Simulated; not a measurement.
# Cs2Cr2Cl6, r2SCAN: a self-consistent calculation at fixed positions

Program: an electronic-structure code (development build), plane waves with its own PAW datasets. The cell is disordered. It was generated, and needn't be a real material.

## Input

Lengths are in Å, energies in eV and positions fractional. Keys for the starting density, mixing and convergence are left out.

```yaml
crystal:
  lattice:
    - [5.493209, -0.805219, 0.314429]
    - [-0.481051, 7.936099, -0.242352]
    - [0.899969, -0.124789, 7.251206]
  atoms:
    - { symbol: Cs, position: [0.6959, 0.55295, 0.001213] }
    - { symbol: Cs, position: [0.588488, 0.047496, 0.204399] }
    - { symbol: Cr, position: [0.134013, 0.379967, 0.643003] }
    - { symbol: Cr, position: [0.612532, 0.774797, 0.59084] }
    - { symbol: Cl, position: [0.190385, 0.045542, 0.614288] }
    - { symbol: Cl, position: [0.647427, 0.115752, 0.718373] }
    - { symbol: Cl, position: [0.184148, 0.229876, 0.967784] }
    - { symbol: Cl, position: [0.051638, 0.657102, 0.464742] }
    - { symbol: Cl, position: [0.067964, 0.380925, 0.276556] }
    - { symbol: Cl, position: [0.160579, 0.909402, 0.915791] }
kpoints:
  mp_grid: { grid: [4, 3, 3], shift: [0.5, 0.0, 0.5] }
magnetization:
  spin_polarized: false
scf:
  occupations: { method: fermi_dirac }
  lower_state_search: "off"
hamiltonian:
  pseudopotentials: { kind: paw }
  xc: r2scan
basis:
  ecutwfc: 500
```

## Result

- Free energy: -24636.2567 eV per cell, -2463.6257 eV per atom (its zero depends on the PAW datasets)
- Energy extrapolated to zero smearing: -24636.0235 eV per cell
- Valence electrons: 88
- k-points at the start of the run: 18
- Spin: not polarised

Electrons near each atom are the smooth valence density's integral over a sphere (radii in Å: Cs 1.40, Cr 1.40, Cl 1.28). The spheres may overlap, only waves up to 11 Å⁻¹ are summed, and the values aren't ionic charges.

| Atom | Electrons |
|---|---|
| Cs 1 | 6.68 |
| Cs 2 | 6.68 |
| Cr 3 | 12.54 |
| Cr 4 | 12.54 |
| Cl 5 | 6.19 |
| Cl 6 | 6.17 |
| Cl 7 | 6.17 |
| Cl 8 | 6.15 |
| Cl 9 | 6.19 |
| Cl 10 | 6.20 |

Long-wave Fourier components of the smooth valence density, as its integral over the cell times exp(-iG·r), in electrons:

| h k l | d, Å | Re | Im |
|---|---|---|---|
| 0 1 0 | 7.783 | 1.71 | -3.89 |
| 0 0 1 | 7.187 | -11.0 | 17.1 |
| 1 0 0 | 5.360 | 6.36 | -7.25 |
| 0 1 -1 | 5.329 | 3.50 | -11.9 |
| 0 1 1 | 5.232 | 3.26 | -4.28 |
| 1 -1 0 | 4.894 | 1.14 | 13.0 |
| 1 0 1 | 4.704 | 2.62 | 1.01 |
| 1 -1 1 | 4.407 | -0.53 | -7.45 |
| 1 1 0 | 4.052 | -26.6 | -8.50 |
| 1 0 -1 | 3.979 | -6.52 | 1.13 |
| 0 2 0 | 3.891 | -1.78 | 4.74 |
| 1 -1 -1 | 3.760 | 8.47 | -23.2 |
| 1 1 1 | 3.729 | 19.0 | -6.73 |
| 0 0 2 | 3.594 | 5.28 | -18.7 |

This state isn't known to be the ground state.
